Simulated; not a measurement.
# S2P2Tb2, PBE: a self-consistent calculation at fixed positions

Program: an electronic-structure code (development build), plane waves with its own PAW datasets. The cell is a known structure type with other elements put in, then strained and with its atoms displaced. It was generated, and needn't be a real material.

## Input

Lengths are in Å, energies in eV and positions fractional. Keys for the starting density, mixing and convergence are left out.

```yaml
crystal:
  lattice:
    - [4.093039, -0.013127, 0.00797]
    - [-0.013127, 3.976256, -0.015897]
    - [0.014118, -0.02816, 7.223345]
  atoms:
    - { symbol: S, position: [0.263421, 0.23908, 0.652193] }
    - { symbol: S, position: [0.739566, 0.728107, 0.362864] }
    - { symbol: P, position: [0.77175, 0.256697, 0.988601] }
    - { symbol: P, position: [0.245275, 0.731505, 0.000456] }
    - { symbol: Tb, position: [0.288677, 0.237637, 0.225874] }
    - { symbol: Tb, position: [0.734433, 0.739057, 0.763665] }
kpoints:
  mp_grid: { grid: [5, 5, 3], shift: [0.5, 0.5, 0.5] }
magnetization:
  spin_polarized: false
scf:
  occupations: { method: fermi_dirac }
  lower_state_search: "off"
hamiltonian:
  pseudopotentials: { kind: paw }
  xc: pbe
basis:
  ecutwfc: 420
```

## Result

- Free energy: -23198.4780 eV per cell, -3866.4130 eV per atom (its zero depends on the PAW datasets)
- Energy extrapolated to zero smearing: -23197.8028 eV per cell
- Valence electrons: 60
- k-points at the start of the run: 38
- Spin: not polarised

Electrons near each atom are the smooth valence density's integral over a sphere (radii in Å: S 1.32, P 1.39, Tb 1.40). The spheres may overlap, only waves up to 11 Å⁻¹ are summed, and the values aren't ionic charges.

| Atom | Electrons |
|---|---|
| S 1 | 5.20 |
| S 2 | 5.21 |
| P 3 | 4.63 |
| P 4 | 4.62 |
| Tb 5 | 17.05 |
| Tb 6 | 17.08 |

Long-wave Fourier components of the smooth valence density, as its integral over the cell times exp(-iG·r), in electrons:

| h k l | d, Å | Re | Im |
|---|---|---|---|
| 0 0 1 | 7.223 | 6.00 | 0.72 |
| 1 0 0 | 4.093 | -4.93 | 0.36 |
| 0 1 0 | 3.976 | -0.59 | -0.01 |
| 0 0 2 | 3.612 | -22.4 | -1.19 |
| 1 0 1 | 3.567 | -20.3 | 0.71 |
| 1 0 -1 | 3.555 | 20.4 | -2.88 |
| 0 1 -1 | 3.495 | 20.1 | 0.27 |
| 0 1 1 | 3.472 | -20.3 | -2.43 |
| 1 -1 0 | 2.861 | 23.3 | -3.46 |
| 1 1 0 | 2.843 | -23.5 | -0.51 |
| 1 0 2 | 2.713 | -5.65 | 0.43 |
| 1 0 -2 | 2.703 | 13.2 | -0.87 |
| 0 1 -2 | 2.684 | 8.64 | 0.88 |
| 1 -1 1 | 2.668 | -6.13 | 0.65 |

This state isn't known to be the ground state.
